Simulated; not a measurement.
# Ti4Ge2O8, PBE +U: a self-consistent calculation at fixed positions

Program: an electronic-structure code (development build), plane waves with its own PAW datasets. The cell is a known structure type with other elements put in, at an estimated volume. It was generated, and needn't be a real material.

## Input

Lengths are in Å, energies in eV and positions fractional. Keys for the starting density, mixing and convergence are left out.

```yaml
crystal:
  lattice:
    - [0.0, 4.0995586, 4.0995586]
    - [4.0995586, 0.0, 4.0995586]
    - [4.0995586, 4.0995586, 0.0]
  atoms:
    - { symbol: Ti, position: [0.0, 0.0, 0.0], spin: 1.0 }
    - { symbol: Ti, position: [0.5, 0.0, 0.0], spin: 1.0 }
    - { symbol: Ti, position: [0.0, 0.0, 0.5], spin: 1.0 }
    - { symbol: Ti, position: [0.0, 0.5, 0.0], spin: -1.0 }
    - { symbol: Ge, position: [0.625, 0.625, 0.625] }
    - { symbol: Ge, position: [0.375, 0.375, 0.375] }
    - { symbol: O, position: [0.7498, 0.7498, 0.2506] }
    - { symbol: O, position: [0.2502, 0.7494, 0.2502] }
    - { symbol: O, position: [0.7498, 0.7498, 0.7498] }
    - { symbol: O, position: [0.7494, 0.2502, 0.2502] }
    - { symbol: O, position: [0.7498, 0.2506, 0.7498] }
    - { symbol: O, position: [0.2502, 0.2502, 0.7494] }
    - { symbol: O, position: [0.2506, 0.7498, 0.7498] }
    - { symbol: O, position: [0.2502, 0.2502, 0.2502] }
kpoints:
  mp_grid: { grid: [4, 4, 4], shift: [0.0, 0.0, 0.0] }
magnetization:
  spin_polarized: true
scf:
  occupations: { method: fermi_dirac, width: 0.0156 }
hamiltonian:
  pseudopotentials: { kind: paw }
  xc: pbe
  hubbard: { projectors: atomic, sites: [{ species: Ti, l: d, u_eff: 2.83 }] }
basis:
  ecutwfc: 420
```

## Result

- Free energy: -23123.4993 eV per cell, -1651.6785 eV per atom (its zero depends on the PAW datasets)
- Energy extrapolated to zero smearing: -23123.4992 eV per cell
- Valence electrons: 124
- k-points at the start of the run: 36 (the crystal's symmetry wasn't imposed)
- Spin: collinear
- Total spin moment of the cell: about 4.0 μB

Electrons near each atom are the smooth valence density's integral over a sphere (radii in Å: Ti 1.40, Ge 1.40, O 0.95). The spheres may overlap, only waves up to 11 Å⁻¹ are summed, and the values aren't ionic charges. The spin moments are the program's own, from other spheres that don't overlap.

| Atom | Electrons | Spin moment, μB |
|---|---|---|
| Ti 1 | 11.80 | 1.12 |
| Ti 2 | 11.80 | 1.12 |
| Ti 3 | 11.81 | 1.14 |
| Ti 4 | 11.78 | -0.91 |
| Ge 5 | 14.86 | 0.02 |
| Ge 6 | 14.86 | 0.02 |
| O 7 | 5.88 | 0.00 |
| O 8 | 5.89 | -0.01 |
| O 9 | 5.88 | 0.01 |
| O 10 | 5.88 | 0.01 |
| O 11 | 5.89 | -0.01 |
| O 12 | 5.88 | 0.00 |
| O 13 | 5.88 | 0.01 |
| O 14 | 5.88 | 0.01 |

Long-wave Fourier components of the smooth valence density, as its integral over the cell times exp(-iG·r), in electrons:

| h k l | d, Å | Re | Im |
|---|---|---|---|
| 0 0 1 | 4.734 | 2.78 | 0.00 |
| 0 1 0 | 4.734 | 2.77 | 0.00 |
| 1 0 0 | 4.734 | 2.75 | 0.00 |
| 1 1 1 | 4.734 | -2.75 | 0.00 |
| 0 1 1 | 4.100 | -0.02 | 0.00 |
| 1 0 1 | 4.100 | 0.08 | 0.00 |
| 1 1 0 | 4.100 | -0.08 | 0.00 |
| 0 1 -1 | 2.899 | 18.6 | 0.00 |
| 1 0 -1 | 2.899 | 18.7 | 0.00 |
| 1 1 2 | 2.899 | -18.6 | 0.00 |
| 1 2 1 | 2.899 | -18.8 | 0.00 |
| 1 -1 0 | 2.899 | 18.8 | 0.00 |
| 2 1 1 | 2.899 | -18.6 | 0.00 |
| 0 1 2 | 2.472 | 24.6 | 0.00 |

This state isn't known to be the ground state.
